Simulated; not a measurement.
# BNdRh3, PBE0: a self-consistent calculation at fixed positions

Program: an electronic-structure code (development build), plane waves with its own PAW datasets. The cell is a known structure type with other elements put in, at an estimated volume. It was generated, and needn't be a real material.

## Input

Lengths are in Å, energies in eV and positions fractional. Keys for the starting density, mixing and convergence are left out.

```yaml
crystal:
  lattice:
    - [4.268972, 0.0, 0.0]
    - [0.0, 4.268972, 0.0]
    - [0.0, 0.0, 4.268972]
  atoms:
    - { symbol: B, position: [0.5, 0.5, 0.5], spin: 0.0 }
    - { symbol: Nd, position: [0.0, 0.0, 0.0], spin: 3.0 }
    - { symbol: Rh, position: [0.0, 0.5, 0.5], spin: -1.0 }
    - { symbol: Rh, position: [0.5, 0.0, 0.5], spin: 1.0 }
    - { symbol: Rh, position: [0.5, 0.5, 0.0], spin: -1.0 }
kpoints:
  mp_grid: { grid: [4, 4, 4], shift: [0, 0, 0] }
magnetization:
  spin_polarized: true
scf:
  occupations: { method: fermi_dirac }
hamiltonian:
  pseudopotentials: { kind: paw }
  xc: pbe0
basis:
  ecutwfc: 420
```

## Result

- Free energy: -26705.5532 eV per cell, -5341.1106 eV per atom (its zero depends on the PAW datasets)
- Energy extrapolated to zero smearing: -26705.5485 eV per cell
- Valence electrons: 68
- k-points at the start of the run: 18
- Spin: collinear
- Total spin moment of the cell: about 2.2 μB

Electrons near each atom are the smooth valence density's integral over a sphere (radii in Å: B 1.15, Nd 1.40, Rh 1.40). The spheres may overlap, only waves up to 11 Å⁻¹ are summed, and the values aren't ionic charges. The spin moments are the program's own, from other spheres that don't overlap.

| Atom | Electrons | Spin moment, μB |
|---|---|---|
| B 1 | 3.20 | 0.06 |
| Nd 2 | 11.51 | 3.06 |
| Rh 3 | 16.43 | -0.36 |
| Rh 4 | 16.42 | -0.38 |
| Rh 5 | 16.42 | -0.38 |

Long-wave Fourier components of the smooth valence density, as its integral over the cell times exp(-iG·r), in electrons:

| h k l | d, Å | Re | Im |
|---|---|---|---|
| 0 0 1 | 4.269 | -6.18 | 0.00 |
| 0 1 0 | 4.269 | -6.18 | 0.00 |
| 1 0 0 | 4.269 | -6.18 | 0.00 |
| 0 1 1 | 3.019 | -2.96 | 0.00 |
| 0 1 -1 | 3.019 | -2.96 | 0.00 |
| 1 0 1 | 3.019 | -2.97 | 0.00 |
| 1 0 -1 | 3.019 | -2.97 | 0.00 |
| 1 1 0 | 3.019 | -2.97 | 0.00 |
| 1 -1 0 | 3.019 | -2.97 | 0.00 |
| 1 1 1 | 2.465 | 30.4 | 0.00 |
| 1 1 -1 | 2.465 | 30.4 | 0.00 |
| 1 -1 1 | 2.465 | 30.4 | 0.00 |
| 1 -1 -1 | 2.465 | 30.4 | 0.00 |
| 0 0 2 | 2.135 | 26.2 | 0.00 |

This state isn't known to be the ground state. A hybrid can settle in a wrong state on a partly filled d or f shell, so these values are doubtful.
